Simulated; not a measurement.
# ScC, LDA: a self-consistent calculation at fixed positions

Program: an electronic-structure code (development build), plane waves with its own PAW datasets. The cell is a known structure type with other elements put in, then strained and with its atoms displaced. It was generated, and needn't be a real material.

## Input

Lengths are in Å, energies in eV and positions fractional. Keys for the starting density, mixing and convergence are left out.

```yaml
crystal:
  lattice:
    - [2.943925, -0.005814, 0.006889]
    - [-0.005814, 2.929127, 0.022123]
    - [0.006889, 0.022123, 2.908733]
  atoms:
    - { symbol: Sc, position: [0.595281, 0.513113, 0.51059] }
    - { symbol: C, position: [0.074171, 0.055927, 0.897561] }
kpoints:
  mp_grid: { grid: [6, 6, 6], shift: [0.5, 0.0, 0.0] }
magnetization:
  spin_polarized: false
scf:
  occupations: { method: fermi_dirac }
  lower_state_search: "off"
hamiltonian:
  pseudopotentials: { kind: paw }
  xc: lda
basis:
  ecutwfc: 420
```

## Result

- Free energy: -2331.2716 eV per cell, -1165.6358 eV per atom (its zero depends on the PAW datasets)
- Energy extrapolated to zero smearing: -2331.2406 eV per cell
- Valence electrons: 15
- k-points at the start of the run: 108
- Spin: not polarised

Electrons near each atom are the smooth valence density's integral over a sphere (radii in Å: Sc 1.40, C 1.06). The spheres may overlap, only waves up to 11 Å⁻¹ are summed, and the values aren't ionic charges.

| Atom | Electrons |
|---|---|
| Sc 1 | 9.86 |
| C 2 | 3.54 |

Long-wave Fourier components of the smooth valence density, as its integral over the cell times exp(-iG·r), in electrons:

| h k l | d, Å | Re | Im |
|---|---|---|---|
| 1 0 0 | 2.944 | -3.06 | 2.48 |
| 0 1 0 | 2.929 | -4.02 | -0.32 |
| 0 0 1 | 2.909 | -4.34 | 1.88 |
| 1 -1 0 | 2.080 | 4.96 | -2.23 |
| 0 1 1 | 2.080 | 5.48 | -0.26 |
| 1 0 1 | 2.074 | 4.59 | -2.39 |
| 1 1 0 | 2.072 | 4.14 | -3.58 |
| 1 0 -1 | 2.064 | 4.19 | -3.27 |
| 0 1 -1 | 2.048 | 4.83 | -1.10 |
| 1 1 1 | 1.699 | -1.69 | 2.04 |
| 1 -1 -1 | 1.698 | -2.37 | 0.93 |
| 1 -1 1 | 1.686 | -2.13 | 2.04 |
| 1 1 -1 | 1.677 | -2.48 | 1.21 |
| 2 0 0 | 1.472 | 1.02 | -2.35 |

This state isn't known to be the ground state.
